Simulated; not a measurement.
# SnNi2Cu, r2SCAN: a self-consistent calculation at fixed positions

Program: an electronic-structure code (development build), plane waves with its own PAW datasets. The cell is strained, with displaced atoms. It was generated, and needn't be a real material.

## Input

Lengths are in Å, energies in eV and positions fractional. Keys for the starting density, mixing and convergence are left out.

```yaml
crystal:
  lattice:
    - [-0.116565, 2.924663, 2.929345]
    - [2.782566, -0.100666, 2.913447]
    - [2.791225, 2.917424, -0.109325]
  atoms:
    - { symbol: Sn, position: [0.480625, 0.49851, 0.484809] }
    - { symbol: Ni, position: [0.207614, 0.288043, 0.233017] }
    - { symbol: Ni, position: [0.748418, 0.754345, 0.726625] }
    - { symbol: Cu, position: [0.04051, 0.90404, 0.987847] }
kpoints:
  mp_grid: { grid: [5, 5, 5], shift: [0.0, 0.0, 0.0] }
magnetization:
  spin_polarized: false
scf:
  occupations: { method: fermi_dirac }
  lower_state_search: "off"
hamiltonian:
  pseudopotentials: { kind: paw }
  xc: r2scan
basis:
  ecutwfc: 500
```

## Result

- Free energy: -24360.0652 eV per cell, -6090.0163 eV per atom (its zero depends on the PAW datasets)
- Energy extrapolated to zero smearing: -24360.0370 eV per cell
- Valence electrons: 69
- k-points at the start of the run: 63
- Spin: not polarised

Electrons near each atom are the smooth valence density's integral over a sphere (radii in Å: Sn 1.40, Ni 1.38, Cu 1.40). The spheres may overlap, only waves up to 11 Å⁻¹ are summed, and the values aren't ionic charges.

| Atom | Electrons |
|---|---|
| Sn 1 | 12.76 |
| Ni 2 | 18.11 |
| Ni 3 | 17.97 |
| Cu 4 | 19.06 |

Long-wave Fourier components of the smooth valence density, as the integral over the cell of the density times exp(-iG·r), in electrons:

| h k l | d, Å | Re | Im |
|---|---|---|---|
| 1 0 0 | 3.438 | 9.60 | -4.48 |
| 0 0 1 | 3.421 | 5.76 | 0.24 |
| 0 1 0 | 3.408 | 0.58 | 9.06 |
| 1 1 1 | 3.256 | 5.22 | 4.27 |
| 1 1 0 | 2.973 | -5.55 | 5.93 |
| 1 0 1 | 2.969 | -3.93 | -7.95 |
| 0 1 1 | 2.842 | -7.63 | 9.98 |
| 0 1 -1 | 2.136 | 37.3 | -0.15 |
| 1 0 -1 | 2.101 | 38.3 | -3.46 |
| 1 -1 0 | 2.093 | 33.6 | -2.61 |
| 2 1 1 | 2.067 | 37.2 | 9.53 |
| 1 1 2 | 2.015 | 35.4 | 12.6 |
| 1 2 1 | 2.010 | 32.0 | 11.0 |
| 1 1 -1 | 1.817 | 6.37 | 2.56 |

This state isn't known to be the ground state. Spin polarisation was switched off, and a magnetic state may lie much lower.
